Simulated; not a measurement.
# RhS4Mo2, LDA: a self-consistent calculation at fixed positions

Program: an electronic-structure code (development build), plane waves with its own PAW datasets. The cell is a known structure type with other elements put in, at an estimated volume. It was generated, and needn't be a real material.

## Input

Lengths are in Å, energies in eV and positions fractional. Keys for the starting density, mixing and convergence are left out.

```yaml
crystal:
  lattice:
    - [0.0, 3.30712377, 0.0]
    - [3.72864287, -1.65356138, 5.20957268]
    - [2.87702579, 0.0, -5.20957268]
  atoms:
    - { symbol: Rh, position: [0.0, 0.0, 0.0] }
    - { symbol: S, position: [0.3622, 0.7244, 0.0228] }
    - { symbol: S, position: [0.6378, 0.2756, 0.9772] }
    - { symbol: S, position: [0.1045, 0.209, 0.4411] }
    - { symbol: S, position: [0.8955, 0.791, 0.5589] }
    - { symbol: Mo, position: [0.2569, 0.5138, 0.3095] }
    - { symbol: Mo, position: [0.7431, 0.4862, 0.6905] }
kpoints:
  mp_grid: { grid: [6, 3, 4], shift: [0.0, 0.0, 0.5] }
magnetization:
  spin_polarized: false
scf:
  occupations: { method: cold, width: 0.1382 }
  lower_state_search: "off"
hamiltonian:
  pseudopotentials: { kind: paw }
  xc: lda
basis:
  ecutwfc: 420
```

## Result

- Free energy: -19447.6234 eV per cell, -2778.2319 eV per atom (its zero depends on the PAW datasets)
- Energy extrapolated to zero smearing: -19447.6254 eV per cell
- Valence electrons: 69
- k-points at the start of the run: 36
- Spin: not polarised

Electrons near each atom are the smooth valence density's integral over a sphere (radii in Å: Rh 1.40, S 1.32, Mo 1.40). The spheres may overlap, only waves up to 11 Å⁻¹ are summed, and the values aren't ionic charges.

| Atom | Electrons |
|---|---|
| Rh 1 | 16.46 |
| S 2 | 5.47 |
| S 3 | 5.47 |
| S 4 | 5.58 |
| S 5 | 5.58 |
| Mo 6 | 12.84 |
| Mo 7 | 12.84 |

Long-wave Fourier components of the smooth valence density, as its integral over the cell times exp(-iG·r), in electrons:

| h k l | d, Å | Re | Im |
|---|---|---|---|
| 0 1 0 | 5.782 | -7.53 | 0.00 |
| 0 0 1 | 5.372 | 6.66 | 0.00 |
| 0 1 -1 | 5.210 | 19.1 | 0.00 |
| 0 1 1 | 3.292 | 15.4 | 0.00 |
| 0 2 -1 | 3.181 | 8.43 | 0.00 |
| 1 0 0 | 3.180 | 11.3 | 0.00 |
| 1 -1 0 | 3.180 | 11.3 | 0.00 |
| 0 1 -2 | 2.974 | 18.0 | 0.00 |
| 0 2 0 | 2.891 | 16.1 | 0.00 |
| 1 0 -1 | 2.890 | 19.3 | 0.00 |
| 1 -1 1 | 2.890 | 19.3 | 0.00 |
| 0 0 2 | 2.686 | 6.92 | 0.00 |
| 0 2 -2 | 2.605 | -8.41 | 0.00 |
| 1 0 1 | 2.604 | -9.19 | 0.00 |

This state isn't known to be the ground state.
